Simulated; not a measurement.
# SiSH2, revPBE0: a self-consistent calculation at fixed positions

Program: an electronic-structure code (development build), plane waves with its own PAW datasets. The system is an isolated atom, molecule or cluster in a periodic box.

## Input

Lengths are in Å, energies in eV and positions fractional. Keys for the starting density, mixing and convergence are left out.

```yaml
crystal:
  lattice:
    - [12.603699, 0.0, 0.0]
    - [0.0, 13.397451, 0.0]
    - [0.0, 0.0, 12.142076]
  atoms:
    - { symbol: Si, position: [0.521351676, 0.47153552, 0.502057293] }
    - { symbol: S, position: [0.576152719, 0.601264164, 0.512057599] }
    - { symbol: H, position: [0.57216689, 0.398735836, 0.439961313] }
    - { symbol: H, position: [0.423847281, 0.445076176, 0.560038687] }
kpoints:
  mp_grid: { grid: [1, 1, 1], shift: [0, 0, 0] }
magnetization:
  spin_polarized: false
scf:
  occupations: { method: gaussian, width: 0.0221 }
hamiltonian:
  pseudopotentials: { kind: paw }
  xc: revpbe0
basis:
  ecutwfc: 420
```

## Result

- Free energy: -1574.0288 eV per cell, -393.5072 eV per atom (its zero depends on the PAW datasets)
- Valence electrons: 12
- k-points at the start of the run: 1
- Spin: not polarised

Electrons near each atom are the smooth valence density's integral over a sphere (radii in Å: Si 1.40, S 1.32, H 0.66). The spheres may overlap, only waves up to 11 Å⁻¹ are summed, and the values aren't ionic charges.

| Atom | Electrons |
|---|---|
| Si 1 | 4.19 |
| S 2 | 5.48 |
| H 3 | 0.78 |
| H 4 | 0.74 |

Long-wave Fourier components of the smooth valence density, as its integral over the cell times exp(-iG·r), in electrons:

| h k l | d, Å | Re | Im |
|---|---|---|---|
| 0 1 0 | 13.398 | -9.99 | 2.07 |
| 1 0 0 | 12.604 | -10.5 | 3.19 |
| 0 0 1 | 12.142 | -11.2 | 0.50 |
| 1 1 0 | 9.180 | 7.36 | -4.16 |
| 1 -1 0 | 9.180 | 10.1 | -0.82 |
| 0 1 1 | 8.997 | 8.96 | -2.43 |
| 0 1 -1 | 8.997 | 9.67 | -1.54 |
| 1 0 1 | 8.744 | 9.92 | -3.43 |
| 1 0 -1 | 8.744 | 9.60 | -2.57 |
| 1 1 1 | 7.323 | -6.69 | 4.08 |
| 1 1 -1 | 7.323 | -7.00 | 3.82 |
| 1 -1 1 | 7.323 | -9.91 | 1.38 |
| 1 -1 -1 | 7.323 | -8.99 | 0.10 |
| 0 2 0 | 6.699 | 5.27 | -2.64 |

This state isn't known to be the ground state.
